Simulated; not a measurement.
# S4GaInCd, r2SCAN: a self-consistent calculation at fixed positions

Program: an electronic-structure code (development build), plane waves with its own PAW datasets. The cell is strained, with displaced atoms. It was generated, and needn't be a real material.

## Input

Lengths are in Å, energies in eV and positions fractional. Keys for the starting density, mixing and convergence are left out.

```yaml
crystal:
  lattice:
    - [3.816143, -0.013904, -0.032186]
    - [-1.920112, 3.434231, 0.048642]
    - [-0.104615, 0.12216, 12.843531]
  atoms:
    - { symbol: S, position: [0.956719, 0.00538, 0.346988] }
    - { symbol: S, position: [0.346331, 0.680589, 0.086851] }
    - { symbol: Ga, position: [0.390285, 0.724283, 0.27622] }
    - { symbol: In, position: [0.369922, 0.647808, 0.800121] }
    - { symbol: Cd, position: [0.08163, 0.071605, 0.533104] }
    - { symbol: S, position: [0.666205, 0.306779, 0.937283] }
    - { symbol: S, position: [0.348397, 0.668982, 0.61999] }
kpoints:
  mp_grid: { grid: [5, 5, 2], shift: [0.5, 0.0, 0.0] }
magnetization:
  spin_polarized: false
scf:
  occupations: { method: fermi_dirac, width: 0.0475 }
  lower_state_search: "off"
hamiltonian:
  pseudopotentials: { kind: paw }
  xc: r2scan
basis:
  ecutwfc: 500
```

## Result

- Free energy: -21293.9692 eV per cell, -3041.9956 eV per atom (its zero depends on the PAW datasets)
- Energy extrapolated to zero smearing: -21293.9584 eV per cell
- Valence electrons: 70
- k-points at the start of the run: 26
- Spin: not polarised

Electrons near each atom are the smooth valence density's integral over a sphere (radii in Å: S 1.32, Ga 1.40, In 1.40, Cd 1.40). The spheres may overlap, only waves up to 11 Å⁻¹ are summed, and the values aren't ionic charges.

| Atom | Electrons |
|---|---|
| S 1 | 5.53 |
| S 2 | 5.00 |
| Ga 3 | 12.11 |
| In 4 | 11.38 |
| Cd 5 | 18.86 |
| S 6 | 4.99 |
| S 7 | 5.56 |

Long-wave Fourier components of the smooth valence density, as the integral over the cell of the density times exp(-iG·r), in electrons:

| h k l | d, Å | Re | Im |
|---|---|---|---|
| 0 0 1 | 12.841 | -14.4 | 1.86 |
| 0 0 2 | 6.420 | 0.88 | 1.75 |
| 0 0 3 | 4.280 | -8.36 | 14.8 |
| 0 1 0 | 3.427 | 5.76 | 12.5 |
| 1 -1 0 | 3.344 | 6.32 | 19.4 |
| 0 1 1 | 3.327 | -11.6 | 0.54 |
| 1 0 0 | 3.324 | -2.39 | -20.5 |
| 0 1 -1 | 3.295 | -21.4 | 8.10 |
| 1 -1 -1 | 3.255 | -18.8 | -3.55 |
| 1 0 -1 | 3.222 | -16.7 | 6.30 |
| 1 -1 1 | 3.217 | -15.1 | 2.57 |
| 1 0 1 | 3.214 | -14.4 | 8.68 |
| 0 0 4 | 3.210 | 11.9 | -25.4 |
| 0 1 2 | 3.047 | 11.7 | -23.2 |

This state isn't known to be the ground state.
